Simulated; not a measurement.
# Sr2O3, PBE: a self-consistent calculation at fixed positions

Program: an electronic-structure code (development build), plane waves with its own PAW datasets. The system is an isolated atom, molecule or cluster in a periodic box.

## Input

Lengths are in Å, energies in eV and positions fractional. Keys for the starting density, mixing and convergence are left out.

```yaml
crystal:
  lattice:
    - [13.375606, 0.0, 0.0]
    - [0.0, 12.490737, 0.0]
    - [0.0, 0.0, 12.933058]
  atoms:
    - { symbol: Sr, position: [0.372052612, 0.48640986, 0.548519182] }
    - { symbol: O, position: [0.53727979, 0.534427996, 0.615216375] }
    - { symbol: O, position: [0.423718332, 0.398409571, 0.384783625] }
    - { symbol: Sr, position: [0.627947388, 0.443849626, 0.435737235] }
    - { symbol: O, position: [0.476192533, 0.601590429, 0.429638463] }
kpoints:
  mp_grid: { grid: [1, 1, 1], shift: [0.0, 0.0, 0.0] }
magnetization:
  spin_polarized: false
scf:
  occupations: { method: gaussian, width: 0.0482 }
  lower_state_search: "off"
hamiltonian:
  pseudopotentials: { kind: paw }
  xc: pbe
basis:
  ecutwfc: 420
```

## Result

- Free energy: -8784.3812 eV per cell, -1756.8762 eV per atom (its zero depends on the PAW datasets)
- Energy extrapolated to zero smearing: -8784.3623 eV per cell
- Valence electrons: 38
- k-points at the start of the run: 1
- Spin: not polarised

Electrons near each atom are the smooth valence density's integral over a sphere (radii in Å: Sr 1.40, O 0.95). The spheres may overlap, only waves up to 11 Å⁻¹ are summed, and the values aren't ionic charges.

| Atom | Electrons |
|---|---|
| Sr 1 | 8.06 |
| O 2 | 5.35 |
| O 3 | 5.35 |
| Sr 4 | 7.91 |
| O 5 | 5.29 |

Long-wave Fourier components of the smooth valence density, as its integral over the cell times exp(-iG·r), in electrons:

| h k l | d, Å | Re | Im |
|---|---|---|---|
| 1 0 0 | 13.376 | -30.7 | -2.52 |
| 0 0 1 | 12.933 | -31.8 | -3.52 |
| 0 1 0 | 12.491 | -33.4 | -2.38 |
| 1 0 1 | 9.298 | 26.1 | 5.02 |
| 1 0 -1 | 9.298 | 24.8 | -0.62 |
| 1 1 0 | 9.129 | 26.8 | 2.90 |
| 1 -1 0 | 9.129 | 26.9 | 1.20 |
| 0 1 1 | 8.985 | 25.3 | 3.69 |
| 0 1 -1 | 8.985 | 30.8 | -0.18 |
| 1 1 1 | 7.458 | -21.4 | -3.97 |
| 1 1 -1 | 7.458 | -23.7 | -0.69 |
| 1 -1 1 | 7.458 | -25.1 | -2.65 |
| 1 -1 -1 | 7.458 | -19.0 | -0.15 |
| 2 0 0 | 6.688 | 14.5 | 4.09 |

This state isn't known to be the ground state.
